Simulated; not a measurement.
# Ni2Ga4Nd2, PBE: a self-consistent calculation at fixed positions

Program: an electronic-structure code (development build), plane waves with its own PAW datasets. The cell matches entry 1523732 of the Crystallography Open Database, at 1.025 times its volume per atom.

## Input

Lengths are in Å, energies in eV and positions fractional. Keys for the starting density, mixing and convergence are left out.

```yaml
crystal:
  lattice:
    - [4.226251, 0.0, 0.0]
    - [2.113126, -8.853754, 0.0]
    - [0.0, 0.0, -4.166769]
  atoms:
    - { symbol: Ni, position: [0.416, 0.168, 0.5] }
    - { symbol: Ni, position: [0.584, 0.832, 0.5] }
    - { symbol: Ga, position: [0.0, 0.0, 0.5] }
    - { symbol: Nd, position: [0.136, 0.728, 0.0] }
    - { symbol: Nd, position: [0.864, 0.272, 0.0] }
    - { symbol: Ga, position: [0.288, 0.424, 0.5] }
    - { symbol: Ga, position: [0.712, 0.576, 0.5] }
    - { symbol: Ga, position: [0.5, 0.0, 0.0] }
kpoints:
  mp_grid: { grid: [5, 2, 4], shift: [0.0, 0.5, 0.5] }
magnetization:
  spin_polarized: false
scf:
  occupations: { method: fermi_dirac }
  lower_state_search: "off"
hamiltonian:
  pseudopotentials: { kind: paw }
  xc: pbe
basis:
  ecutwfc: 420
```

## Result

- Free energy: -41474.8872 eV per cell, -5184.3609 eV per atom (its zero depends on the PAW datasets)
- Energy extrapolated to zero smearing: -41474.2446 eV per cell
- Valence electrons: 116
- k-points at the start of the run: 10
- Spin: not polarised

Electrons near each atom are the smooth valence density's integral over a sphere (radii in Å: Ni 1.38, Ga 1.40, Nd 1.40). The spheres may overlap, only waves up to 11 Å⁻¹ are summed, and the values aren't ionic charges.

| Atom | Electrons |
|---|---|
| Ni 1 | 17.76 |
| Ni 2 | 17.76 |
| Ga 3 | 12.20 |
| Nd 4 | 11.49 |
| Nd 5 | 11.49 |
| Ga 6 | 12.29 |
| Ga 7 | 12.29 |
| Ga 8 | 12.19 |

Long-wave Fourier components of the smooth valence density, as its integral over the cell times exp(-iG·r), in electrons:

| h k l | d, Å | Re | Im |
|---|---|---|---|
| 0 1 0 | 8.854 | 16.4 | 0.00 |
| 0 2 0 | 4.427 | -0.51 | 0.00 |
| 0 0 1 | 4.167 | -33.9 | 0.00 |
| 1 1 0 | 4.111 | -19.8 | 0.00 |
| 1 0 0 | 4.111 | -19.8 | 0.00 |
| 0 1 1 | 3.770 | 1.04 | 0.00 |
| 0 1 -1 | 3.770 | 1.04 | 0.00 |
| 1 2 0 | 3.436 | 0.53 | 0.00 |
| 1 -1 0 | 3.436 | 0.52 | 0.00 |
| 0 2 1 | 3.034 | -9.09 | 0.00 |
| 0 2 -1 | 3.034 | -9.09 | 0.00 |
| 0 3 0 | 2.951 | -6.53 | 0.00 |
| 1 1 1 | 2.926 | 17.8 | 0.00 |
| 1 1 -1 | 2.926 | 17.8 | 0.00 |

This state isn't known to be the ground state.
